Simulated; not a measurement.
# CsF, PBE with spin-orbit coupling: a self-consistent calculation at fixed positions

Program: an electronic-structure code (development build), plane waves with its own PAW datasets. The cell is a known structure type with other elements put in, at an estimated volume. It was generated, and needn't be a real material.

## Input

Lengths are in Å, energies in eV and positions fractional. Keys for the starting density, mixing and convergence are left out.

```yaml
crystal:
  lattice:
    - [0.0, 2.87156, 2.87156]
    - [2.87156, 0.0, 2.87156]
    - [2.87156, 2.87156, 0.0]
  atoms:
    - { symbol: Cs, position: [0.0, 0.0, 0.0] }
    - { symbol: F, position: [0.5, 0.5, 0.5] }
kpoints:
  mp_grid: { grid: [5, 5, 5], shift: [0.0, 0.0, 0.0] }
magnetization:
  noncollinear: true
  spin_orbit: true
scf:
  occupations: { method: methfessel_paxton, width: 0.0287 }
hamiltonian:
  pseudopotentials: { kind: paw_fr }
  xc: pbe
basis:
  ecutwfc: 420
```

## Result

- Free energy: -6485.7193 eV per cell, -3242.8596 eV per atom (its zero depends on the PAW datasets)
- Energy extrapolated to zero smearing: -6485.7193 eV per cell
- Valence electrons: 16
- k-points at the start of the run: 10
- Spin: spinor wavefunctions, with every site's spin moment under 0.01 μB

Electrons near each atom are the smooth valence density's integral over a sphere (radii in Å: Cs 1.40, F 0.96). The spheres may overlap, only waves up to 11 Å⁻¹ are summed, and the values aren't ionic charges.

| Atom | Electrons |
|---|---|
| Cs 1 | 6.73 |
| F 2 | 6.69 |

Long-wave Fourier components of the smooth valence density, as its integral over the cell times exp(-iG·r), in electrons:

| h k l | d, Å | Re | Im |
|---|---|---|---|
| 0 0 1 | 3.316 | -2.25 | 0.00 |
| 0 1 0 | 3.316 | -2.25 | 0.00 |
| 1 0 0 | 3.316 | -2.25 | 0.00 |
| 1 1 1 | 3.316 | -2.25 | 0.00 |
| 0 1 1 | 2.872 | 8.22 | 0.00 |
| 1 0 1 | 2.872 | 8.22 | 0.00 |
| 1 1 0 | 2.872 | 8.22 | 0.00 |
| 1 2 1 | 2.030 | 4.72 | 0.00 |
| 2 1 1 | 2.030 | 4.72 | 0.00 |
| 0 1 -1 | 2.030 | 4.72 | 0.00 |
| 1 0 -1 | 2.030 | 4.72 | 0.00 |
| 1 1 2 | 2.030 | 4.72 | 0.00 |
| 1 -1 0 | 2.030 | 4.72 | 0.00 |
| 1 1 -1 | 1.732 | -3.27 | 0.00 |

This state isn't known to be the ground state.
